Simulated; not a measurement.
# Zn2P2Yb, PBE: a self-consistent calculation at fixed positions

Program: an electronic-structure code (development build), plane waves with its own PAW datasets. The cell is strained, with displaced atoms. It was generated, and needn't be a real material.

## Input

Lengths are in Å, energies in eV and positions fractional. Keys for the starting density, mixing and convergence are left out.

```yaml
crystal:
  lattice:
    - [2.042309, 3.560086, -0.068231]
    - [-2.117824, 3.603684, -0.087811]
    - [0.032725, -0.150576, 6.920338]
  atoms:
    - { symbol: Zn, position: [0.324761, 0.328165, 0.63106] }
    - { symbol: Zn, position: [0.66536, 0.669569, 0.370231] }
    - { symbol: P, position: [0.344039, 0.329935, 0.25778] }
    - { symbol: P, position: [0.656841, 0.676084, 0.741148] }
    - { symbol: Yb, position: [0.986185, 0.002495, 0.9981] }
kpoints:
  mp_grid: { grid: [5, 5, 3], shift: [0.0, 0.5, 0.0] }
magnetization:
  spin_polarized: false
scf:
  occupations: { method: fermi_dirac }
  lower_state_search: "off"
hamiltonian:
  pseudopotentials: { kind: paw }
  xc: pbe
basis:
  ecutwfc: 420
```

## Result

- Free energy: -21947.8456 eV per cell, -4389.5691 eV per atom (its zero depends on the PAW datasets)
- Energy extrapolated to zero smearing: -21947.8200 eV per cell
- Valence electrons: 58
- k-points at the start of the run: 38
- Spin: not polarised

Electrons near each atom are the smooth valence density's integral over a sphere (radii in Å: Zn 1.40, P 1.39, Yb 1.40). The spheres may overlap, only waves up to 11 Å⁻¹ are summed, and the values aren't ionic charges.

| Atom | Electrons |
|---|---|
| Zn 1 | 11.24 |
| Zn 2 | 11.24 |
| P 3 | 4.58 |
| P 4 | 4.59 |
| Yb 5 | 22.00 |

Long-wave Fourier components of the smooth valence density, as its integral over the cell times exp(-iG·r), in electrons:

| h k l | d, Å | Re | Im |
|---|---|---|---|
| 0 0 1 | 6.915 | 6.42 | 0.32 |
| 0 1 0 | 3.629 | 6.96 | -0.30 |
| 1 1 0 | 3.579 | 5.66 | 0.97 |
| 1 0 0 | 3.564 | 6.39 | 1.31 |
| 0 0 2 | 3.458 | 11.8 | 0.41 |
| 0 1 -1 | 3.253 | 15.6 | -0.63 |
| 1 1 -1 | 3.236 | 30.7 | 1.84 |
| 1 0 -1 | 3.187 | 15.1 | 1.06 |
| 0 1 1 | 3.175 | 30.2 | 0.04 |
| 1 0 1 | 3.150 | 30.3 | 2.13 |
| 1 1 1 | 3.123 | 16.1 | 1.19 |
| 1 1 -2 | 2.542 | 3.86 | 0.09 |
| 0 1 -2 | 2.541 | 29.5 | -0.40 |
| 1 0 -2 | 2.499 | 29.3 | 1.43 |

This state isn't known to be the ground state.
